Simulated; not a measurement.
# Al3O6Cu3, PBE: a self-consistent calculation at fixed positions

Program: an electronic-structure code (development build), plane waves with its own PAW datasets. The cell is a slab in vacuum. It was generated, and needn't be a real material.

## Input

Lengths are in Å, energies in eV and positions fractional. Keys for the starting density, mixing and convergence are left out.

```yaml
crystal:
  lattice:
    - [2.886485, 0.0, 0.0]
    - [-1.470109, 2.554753, 0.0]
    - [0.0, 0.0, 24.919724]
  atoms:
    - { symbol: Al, position: [0.600101, 0.39188, 0.07266] }
    - { symbol: Al, position: [0.891829, 0.079722, 0.305176] }
    - { symbol: Al, position: [0.259589, 0.792455, 0.529547] }
    - { symbol: O, position: [0.946489, 0.044508, 0.04248] }
    - { symbol: O, position: [0.215954, 0.729102, 0.266605] }
    - { symbol: O, position: [0.599735, 0.413531, 0.498389] }
    - { symbol: O, position: [0.244808, 0.715854, 0.104678] }
    - { symbol: O, position: [0.545795, 0.380356, 0.336582] }
    - { symbol: O, position: [0.871009, 0.065669, 0.55891] }
    - { symbol: Cu, position: [0.30239, 0.772069, 0.181364] }
    - { symbol: Cu, position: [0.639531, 0.405768, 0.41809] }
    - { symbol: Cu, position: [0.894355, 0.9989, 0.638239] }
kpoints:
  mp_grid: { grid: [7, 7, 1], shift: [0.0, 0.0, 0.0] }
magnetization:
  spin_polarized: false
scf:
  occupations: { method: fermi_dirac }
  lower_state_search: "off"
hamiltonian:
  pseudopotentials: { kind: paw }
  xc: pbe
basis:
  ecutwfc: 420
```

## Result

- Free energy: -24897.3435 eV per cell, -2074.7786 eV per atom (its zero depends on the PAW datasets)
- Energy extrapolated to zero smearing: -24897.2764 eV per cell
- Valence electrons: 102
- k-points at the start of the run: 25
- Spin: not polarised

Electrons near each atom are the smooth valence density's integral over a sphere (radii in Å: Al 1.40, O 0.95, Cu 1.40). The spheres may overlap, only waves up to 11 Å⁻¹ are summed, and the values aren't ionic charges.

| Atom | Electrons |
|---|---|
| Al 1 | 4.53 |
| Al 2 | 4.03 |
| Al 3 | 4.85 |
| O 4 | 5.82 |
| O 5 | 5.79 |
| O 6 | 5.89 |
| O 7 | 5.86 |
| O 8 | 5.87 |
| O 9 | 5.94 |
| Cu 10 | 18.41 |
| Cu 11 | 18.40 |
| Cu 12 | 18.21 |

Long-wave Fourier components of the smooth valence density, as its integral over the cell times exp(-iG·r), in electrons:

| h k l | d, Å | Re | Im |
|---|---|---|---|
| 0 0 1 | 24.920 | -26.7 | -29.7 |
| 0 0 2 | 12.460 | 4.87 | -24.0 |
| 0 0 3 | 8.307 | -0.82 | -3.03 |
| 0 0 4 | 6.230 | -20.3 | 13.5 |
| 0 0 5 | 4.984 | 18.1 | -14.6 |
| 0 0 6 | 4.153 | 4.59 | 3.30 |
| 0 0 7 | 3.560 | -6.16 | -9.15 |
| 0 0 8 | 3.115 | -10.2 | -26.0 |
| 0 0 9 | 2.769 | -7.54 | 33.6 |
| 0 1 0 | 2.555 | 4.01 | 6.16 |
| 0 1 1 | 2.541 | 18.5 | 36.1 |
| 0 1 -1 | 2.541 | -6.18 | 0.52 |
| 1 -1 0 | 2.525 | -0.89 | -3.30 |
| 1 -1 1 | 2.512 | -30.5 | 35.1 |

This state isn't known to be the ground state.
